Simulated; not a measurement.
# Ba2CuBrO2, r2SCAN +U: a self-consistent calculation at fixed positions

Program: an electronic-structure code (development build), plane waves with its own PAW datasets. The cell is strained, with displaced atoms. It was generated, and needn't be a real material.

## Input

Lengths are in Å, energies in eV and positions fractional. Keys for the starting density, mixing and convergence are left out.

```yaml
crystal:
  lattice:
    - [4.37252, 0.165895, 0.030085]
    - [-2.042591, 3.640929, -0.005021]
    - [-2.06946, 1.18485, 9.844916]
  atoms:
    - { symbol: Ba, position: [0.769475, 0.252753, 0.240496] }
    - { symbol: Ba, position: [0.281009, 0.761725, 0.751179] }
    - { symbol: Cu, position: [0.523889, 0.500102, 0.502178] }
    - { symbol: Br, position: [0.0177, 0.000792, 0.001288] }
    - { symbol: O, position: [0.425694, 0.567331, 0.31289] }
    - { symbol: O, position: [0.528695, 0.42991, 0.687853] }
kpoints:
  mp_grid: { grid: [5, 5, 2], shift: [0.0, 0.5, 0.0] }
magnetization:
  spin_polarized: false
scf:
  occupations: { method: methfessel_paxton, width: 0.0984 }
  lower_state_search: "off"
hamiltonian:
  pseudopotentials: { kind: paw }
  xc: r2scan
  hubbard:
    projectors: all-electron-ortho-atomic
    sites: [{ species: Cu, l: d, u_eff: 5.49 }]
basis:
  ecutwfc: 500
```

## Result

- Free energy: -22497.4575 eV per cell, -3749.5763 eV per atom (its zero depends on the PAW datasets)
- Energy extrapolated to zero smearing: -22497.4575 eV per cell
- Valence electrons: 58
- k-points at the start of the run: 26
- Spin: not polarised

Electrons near each atom are the smooth valence density's integral over a sphere (radii in Å: Ba 1.40, Cu 1.40, Br 1.40, O 0.95). The spheres may overlap, only waves up to 11 Å⁻¹ are summed, and the values aren't ionic charges.

| Atom | Electrons |
|---|---|
| Ba 1 | 7.37 |
| Ba 2 | 7.42 |
| Cu 3 | 18.96 |
| Br 4 | 6.14 |
| O 5 | 5.65 |
| O 6 | 5.70 |

Eigenvalues of the Hubbard occupation matrices (for one spin):

- Cu 3 3d: 0.88 1.00 1.00 1.00 1.00

Long-wave Fourier components of the smooth valence density, as its integral over the cell times exp(-iG·r), in electrons:

| h k l | d, Å | Re | Im |
|---|---|---|---|
| 0 0 1 | 9.856 | -15.9 | 0.22 |
| 0 0 2 | 4.928 | 1.51 | -1.16 |
| 1 0 0 | 3.868 | -21.9 | 0.53 |
| 1 0 -1 | 3.752 | 17.0 | 0.17 |
| 0 1 0 | 3.685 | -20.9 | -0.09 |
| 1 -1 -1 | 3.611 | -21.2 | 0.51 |
| 0 1 1 | 3.608 | 17.8 | -0.06 |
| 1 -1 0 | 3.544 | 17.5 | -0.75 |
| 1 0 1 | 3.466 | 28.2 | -3.98 |
| 0 1 -1 | 3.314 | 26.4 | -0.37 |
| 0 0 3 | 3.285 | -3.57 | 0.40 |
| 1 -1 -2 | 3.256 | 25.8 | -3.45 |
| 1 0 -2 | 3.231 | -7.62 | 2.24 |
| 0 1 2 | 3.153 | -9.11 | 0.36 |

This state isn't known to be the ground state.
